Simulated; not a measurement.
# NCuGa3, PBEsol with spin-orbit coupling: a self-consistent calculation at fixed positions

Program: an electronic-structure code (development build), plane waves with its own PAW datasets. The cell is a crystal's, with a point defect. It was generated, and needn't be a real material.

## Input

Lengths are in Å, energies in eV and positions fractional. Keys for the starting density, mixing and convergence are left out.

```yaml
crystal:
  lattice:
    - [-0.007376, 3.881467, -0.010203]
    - [3.841667, -0.007376, 2.4e-05]
    - [1.917115, 1.950091, -4.851403]
  atoms:
    - { symbol: "N", position: [0.139791, 0.161264, 0.745603] }
    - { symbol: Cu, position: [0.441657, 0.482175, 0.990971], spin: 1, spin_axis: [0.34424, 0.35017, -0.87114] }
    - { symbol: Ga, position: [0.842203, 0.34555, 0.261131] }
    - { symbol: Ga, position: [0.39852, 0.899479, 0.242138] }
    - { symbol: Ga, position: [0.742148, 0.725986, 0.481696] }
kpoints:
  mp_grid: { grid: [5, 5, 4], shift: [0.0, 0.5, 0.5] }
magnetization:
  noncollinear: true
  spin_orbit: true
scf:
  occupations: { method: fermi_dirac }
hamiltonian:
  pseudopotentials: { kind: paw_fr }
  xc: pbesol
basis:
  ecutwfc: 420
```

## Result

- Free energy: -18190.3054 eV per cell, -3638.0611 eV per atom (its zero depends on the PAW datasets)
- Energy extrapolated to zero smearing: -18190.2669 eV per cell
- Valence electrons: 63
- k-points at the start of the run: 100
- Spin: spinor wavefunctions, with every site's spin moment under 0.01 μB

Electrons near each atom are the smooth valence density's integral over a sphere (radii in Å: N 1.02, Cu 1.40, Ga 1.40). The spheres may overlap, only waves up to 11 Å⁻¹ are summed, and the values aren't ionic charges.

| Atom | Electrons |
|---|---|
| N 1 | 4.21 |
| Cu 2 | 18.88 |
| Ga 3 | 12.66 |
| Ga 4 | 12.65 |
| Ga 5 | 12.73 |

Long-wave Fourier components of the smooth valence density, as its integral over the cell times exp(-iG·r), in electrons:

| h k l | d, Å | Re | Im |
|---|---|---|---|
| 0 0 1 | 4.846 | 5.60 | -18.0 |
| 1 0 1 | 3.610 | -8.13 | -12.0 |
| 1 0 0 | 3.597 | -15.1 | 3.78 |
| 0 1 1 | 3.571 | -11.1 | -11.6 |
| 0 1 0 | 3.571 | -12.6 | 2.46 |
| 1 -1 0 | 2.736 | 7.80 | 2.79 |
| 1 1 1 | 2.725 | 6.52 | 8.35 |
| 1 0 2 | 2.490 | -15.2 | 3.05 |
| 1 0 -1 | 2.477 | -17.7 | -16.6 |
| 0 1 2 | 2.473 | -18.0 | 7.32 |
| 0 1 -1 | 2.473 | -12.6 | -7.57 |
| 0 0 2 | 2.423 | 2.14 | 3.50 |
| 1 -1 1 | 2.386 | 3.95 | 21.9 |
| 1 1 2 | 2.379 | 3.87 | 21.5 |

This state isn't known to be the ground state.
